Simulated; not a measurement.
# O8Re2BeBi, PBE: a self-consistent calculation at fixed positions

Program: an electronic-structure code (development build), plane waves with its own PAW datasets. The cell is a crystal's, with a point defect. It was generated, and needn't be a real material.

## Input

Lengths are in Å, energies in eV and positions fractional. Keys for the starting density, mixing and convergence are left out.

```yaml
crystal:
  lattice:
    - [3.616496, 0.006691, 0.033547]
    - [1.79525, -7.075869, -0.076397]
    - [-0.048359, -0.069144, -5.280767]
  atoms:
    - { symbol: O, position: [0.185192, 0.630092, 0.519682] }
    - { symbol: O, position: [0.82151, 0.383656, 0.008731] }
    - { symbol: O, position: [0.812224, 0.372642, 0.48018] }
    - { symbol: O, position: [0.172962, 0.630331, 0.977705] }
    - { symbol: Re, position: [0.079733, 0.82597, 0.748988] }
    - { symbol: Re, position: [0.887939, 0.169436, 0.239147] }
    - { symbol: Be, position: [0.303833, 0.381125, 0.741406] }
    - { symbol: Bi, position: [0.67912, 0.626, 0.244914] }
    - { symbol: O, position: [0.60311, 0.818129, 0.743369] }
    - { symbol: O, position: [0.400396, 0.182, 0.249244] }
    - { symbol: O, position: [0.989375, 0.997349, 0.00523] }
    - { symbol: O, position: [0.010557, 0.989493, 0.487339] }
kpoints:
  mp_grid: { grid: [5, 3, 4], shift: [0.0, 0.0, 0.0] }
magnetization:
  spin_polarized: false
scf:
  occupations: { method: fermi_dirac }
  lower_state_search: "off"
hamiltonian:
  pseudopotentials: { kind: paw }
  xc: pbe
basis:
  ecutwfc: 420
```

## Result

- Free energy: -38758.8957 eV per cell, -3229.9080 eV per atom (its zero depends on the PAW datasets)
- Energy extrapolated to zero smearing: -38758.8366 eV per cell
- Valence electrons: 95
- k-points at the start of the run: 31
- Spin: not polarised

Electrons near each atom are the smooth valence density's integral over a sphere (radii in Å: O 0.95, Re 1.40, Be 1.31, Bi 1.40). The spheres may overlap, only waves up to 11 Å⁻¹ are summed, and the values aren't ionic charges.

| Atom | Electrons |
|---|---|
| O 1 | 5.83 |
| O 2 | 5.75 |
| O 3 | 5.74 |
| O 4 | 5.88 |
| Re 5 | 15.98 |
| Re 6 | 15.74 |
| Be 7 | 1.15 |
| Bi 8 | 12.90 |
| O 9 | 6.00 |
| O 10 | 5.98 |
| O 11 | 5.97 |
| O 12 | 5.98 |

Long-wave Fourier components of the smooth valence density, as its integral over the cell times exp(-iG·r), in electrons:

| h k l | d, Å | Re | Im |
|---|---|---|---|
| 0 1 0 | 7.077 | 2.20 | 9.37 |
| 0 0 1 | 5.279 | 0.85 | -10.7 |
| 0 1 1 | 4.285 | -22.1 | 4.88 |
| 0 1 -1 | 4.179 | 21.5 | -6.11 |
| 0 2 0 | 3.539 | -7.29 | -8.04 |
| 1 0 0 | 3.506 | 21.2 | 9.46 |
| 1 1 0 | 3.501 | 21.1 | -5.72 |
| 0 2 1 | 2.976 | -25.7 | -1.95 |
| 1 0 -1 | 2.954 | -11.7 | -2.86 |
| 1 1 -1 | 2.933 | 11.8 | -1.47 |
| 0 2 -1 | 2.904 | 26.0 | -0.74 |
| 1 1 1 | 2.902 | -12.3 | 1.24 |
| 1 0 1 | 2.889 | 13.2 | 5.06 |
| 1 -1 0 | 2.875 | -0.40 | -3.31 |

This state isn't known to be the ground state.
